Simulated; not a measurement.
# OH2, RPBE: a self-consistent calculation at fixed positions

Program: an electronic-structure code (development build), plane waves with its own PAW datasets. The system is an isolated atom, molecule or cluster in a periodic box.

## Input

Lengths are in Å, energies in eV and positions fractional. Keys for the starting density, mixing and convergence are left out.

```yaml
crystal:
  lattice:
    - [11.0263, 0.0, 0.0]
    - [0.0, 11.699879, 0.0]
    - [0.0, 0.0, 10.370622]
  atoms:
    - { symbol: O, position: [0.464956623, 0.483861884, 0.494472488] }
    - { symbol: H, position: [0.4823426, 0.561811587, 0.505646662] }
    - { symbol: H, position: [0.535043377, 0.438188413, 0.494353338] }
kpoints:
  mp_grid: { grid: [1, 1, 1], shift: [0.0, 0.0, 0.0] }
magnetization:
  spin_polarized: false
scf:
  occupations: { method: fermi_dirac }
  lower_state_search: "off"
hamiltonian:
  pseudopotentials: { kind: paw }
  xc: rpbe
basis:
  ecutwfc: 420
```

## Result

- Free energy: -601.3013 eV per cell, -200.4338 eV per atom (its zero depends on the PAW datasets)
- Energy extrapolated to zero smearing: -601.3013 eV per cell
- Valence electrons: 8
- k-points at the start of the run: 1
- Spin: not polarised

Electrons near each atom are the smooth valence density's integral over a sphere (radii in Å: O 0.95, H 0.66). The spheres may overlap, only waves up to 11 Å⁻¹ are summed, and the values aren't ionic charges.

| Atom | Electrons |
|---|---|
| O 1 | 6.02 |
| H 2 | 1.13 |
| H 3 | 1.13 |

Long-wave Fourier components of the smooth valence density, as its integral over the cell times exp(-iG·r), in electrons:

| h k l | d, Å | Re | Im |
|---|---|---|---|
| 0 1 0 | 11.700 | -7.68 | -0.66 |
| 1 0 0 | 11.026 | -7.59 | -1.34 |
| 0 0 1 | 10.371 | -7.71 | -0.22 |
| 1 1 0 | 8.024 | 7.21 | 1.92 |
| 1 -1 0 | 8.024 | 7.37 | 0.69 |
| 0 1 1 | 7.761 | 7.38 | 0.85 |
| 0 1 -1 | 7.761 | 7.43 | 0.42 |
| 1 0 1 | 7.554 | 7.28 | 1.50 |
| 1 0 -1 | 7.554 | 7.36 | 1.08 |
| 1 1 1 | 6.346 | -6.89 | -2.05 |
| 1 1 -1 | 6.346 | -7.02 | -1.65 |
| 1 -1 1 | 6.346 | -7.10 | -0.87 |
| 1 -1 -1 | 6.346 | -7.11 | -0.45 |
| 0 2 0 | 5.850 | 6.81 | 1.21 |

This state isn't known to be the ground state.
